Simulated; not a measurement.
# ZrF6Cs2, PBE: a self-consistent calculation at fixed positions

Program: an electronic-structure code (development build), plane waves with its own PAW datasets. The cell is strained, with displaced atoms. It was generated, and needn't be a real material.

## Input

Lengths are in Å, energies in eV and positions fractional. Keys for the starting density, mixing and convergence are left out.

```yaml
crystal:
  lattice:
    - [3.203177, 5.554771, -0.05213]
    - [-3.305356, 5.613764, -0.136906]
    - [0.06626, -0.085303, 4.996177]
  atoms:
    - { symbol: Zr, position: [0.995436, 0.006702, 0.006068] }
    - { symbol: F, position: [0.158271, 0.676176, 0.201252] }
    - { symbol: F, position: [0.146021, 0.166352, 0.184189] }
    - { symbol: F, position: [0.689221, 0.147799, 0.196909] }
    - { symbol: F, position: [0.847891, 0.325428, 0.794895] }
    - { symbol: F, position: [0.32245, 0.845157, 0.791146] }
    - { symbol: F, position: [0.840196, 0.835148, 0.803378] }
    - { symbol: Cs, position: [0.330139, 0.336089, 0.709242] }
    - { symbol: Cs, position: [0.675227, 0.663121, 0.305568] }
kpoints:
  mp_grid: { grid: [3, 3, 4], shift: [0.5, 0.5, 0.0] }
magnetization:
  spin_polarized: false
scf:
  occupations: { method: gaussian, width: 0.073 }
  lower_state_search: "off"
hamiltonian:
  pseudopotentials: { kind: paw }
  xc: pbe
basis:
  ecutwfc: 420
```

## Result

- Free energy: -20389.1366 eV per cell, -2265.4596 eV per atom (its zero depends on the PAW datasets)
- Energy extrapolated to zero smearing: -20389.1366 eV per cell
- Valence electrons: 72
- k-points at the start of the run: 19
- Spin: not polarised

Electrons near each atom are the smooth valence density's integral over a sphere (radii in Å: Zr 1.40, F 0.96, Cs 1.40). The spheres may overlap, only waves up to 11 Å⁻¹ are summed, and the values aren't ionic charges.

| Atom | Electrons |
|---|---|
| Zr 1 | 10.41 |
| F 2 | 6.69 |
| F 3 | 6.75 |
| F 4 | 6.74 |
| F 5 | 6.69 |
| F 6 | 6.70 |
| F 7 | 6.71 |
| Cs 8 | 6.70 |
| Cs 9 | 6.70 |

Long-wave Fourier components of the smooth valence density, as its integral over the cell times exp(-iG·r), in electrons:

| h k l | d, Å | Re | Im |
|---|---|---|---|
| 0 1 0 | 5.664 | 11.0 | -0.14 |
| 1 1 0 | 5.581 | 10.3 | -0.51 |
| 1 0 0 | 5.579 | 12.9 | 0.74 |
| 0 0 1 | 4.993 | 17.5 | 0.29 |
| 0 1 -1 | 3.821 | 13.0 | -0.84 |
| 1 1 -1 | 3.785 | 7.39 | 1.18 |
| 1 0 1 | 3.730 | 10.4 | -1.09 |
| 1 0 -1 | 3.711 | 12.4 | 0.89 |
| 0 1 1 | 3.674 | 9.15 | -1.50 |
| 1 1 1 | 3.660 | 13.0 | -0.84 |
| 1 2 0 | 3.255 | 1.74 | -0.40 |
| 1 -1 0 | 3.253 | 2.00 | 1.68 |
| 2 1 0 | 3.206 | 1.82 | -0.95 |
| 0 2 0 | 2.832 | -12.1 | -0.50 |

This state isn't known to be the ground state.
